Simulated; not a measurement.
# Cd2O2Cl2H2PtSnHf, PBE: a self-consistent calculation at fixed positions

Program: an electronic-structure code (development build), plane waves with its own PAW datasets. The cell is a stack of two films. It was generated, and needn't be a real material.

## Input

Lengths are in Å, energies in eV and positions fractional. Keys for the starting density, mixing and convergence are left out.

```yaml
crystal:
  lattice:
    - [3.947759, -0.037346, 0.024302]
    - [-2.006222, 3.427361, -0.019345]
    - [0.07937, -0.02713, 12.75964]
  atoms:
    - { symbol: Cd, position: [0.729982, 0.760739, 0.463465] }
    - { symbol: Cd, position: [0.060947, 0.426849, 0.151751] }
    - { symbol: O, position: [0.410832, 0.101866, 0.519295] }
    - { symbol: O, position: [0.384291, 0.076893, 0.207743] }
    - { symbol: Cl, position: [0.746045, 0.760051, 0.053735] }
    - { symbol: Cl, position: [0.055898, 0.433498, 0.365353] }
    - { symbol: H, position: [0.398163, 0.096902, 0.57646] }
    - { symbol: H, position: [0.416898, 0.111939, 0.260274] }
    - { symbol: Pt, position: [0.795648, 0.646073, 0.907914] }
    - { symbol: Sn, position: [0.477361, 0.990401, 0.744746] }
    - { symbol: Hf, position: [0.148616, 0.326836, 0.823214] }
kpoints:
  mp_grid: { grid: [5, 5, 2], shift: [0.0, 0.5, 0.5] }
magnetization:
  spin_polarized: false
scf:
  occupations: { method: fermi_dirac }
  lower_state_search: "off"
hamiltonian:
  pseudopotentials: { kind: paw }
  xc: pbe
basis:
  ecutwfc: 420
```

## Result

- Free energy: -54092.2750 eV per cell, -4917.4795 eV per atom (its zero depends on the PAW datasets)
- Energy extrapolated to zero smearing: -54092.2016 eV per cell
- Valence electrons: 126
- k-points at the start of the run: 25
- Spin: not polarised

Electrons near each atom are the smooth valence density's integral over a sphere (radii in Å: Cd 1.40, O 0.95, Cl 1.28, H 0.66, Pt 1.40, Sn 1.40, Hf 1.40). The spheres may overlap, only waves up to 11 Å⁻¹ are summed, and the values aren't ionic charges.

| Atom | Electrons |
|---|---|
| Cd 1 | 18.59 |
| Cd 2 | 18.65 |
| O 3 | 6.04 |
| O 4 | 6.11 |
| Cl 5 | 6.91 |
| Cl 6 | 6.30 |
| H 7 | 1.95 |
| H 8 | 2.16 |
| Pt 9 | 17.83 |
| Sn 10 | 12.82 |
| Hf 11 | 24.78 |

Long-wave Fourier components of the smooth valence density, as its integral over the cell times exp(-iG·r), in electrons:

| h k l | d, Å | Re | Im |
|---|---|---|---|
| 0 0 1 | 12.759 | 14.4 | 12.7 |
| 0 0 2 | 6.379 | -5.65 | 20.8 |
| 0 0 3 | 4.253 | -51.7 | -15.4 |
| 1 -1 0 | 3.444 | 8.09 | 13.1 |
| 0 1 0 | 3.408 | -13.3 | -2.11 |
| 1 0 0 | 3.388 | 12.2 | 0.19 |
| 1 -1 1 | 3.336 | -3.98 | 14.4 |
| 1 -1 -1 | 3.314 | -0.81 | -4.02 |
| 0 1 -1 | 3.296 | -24.0 | -15.7 |
| 0 1 1 | 3.289 | -13.7 | -3.47 |
| 1 0 1 | 3.281 | 22.8 | -14.2 |
| 1 0 -1 | 3.268 | 13.5 | -0.44 |
| 0 0 4 | 3.190 | -2.61 | 8.59 |
| 1 -1 2 | 3.047 | 22.0 | 9.76 |

This state isn't known to be the ground state.
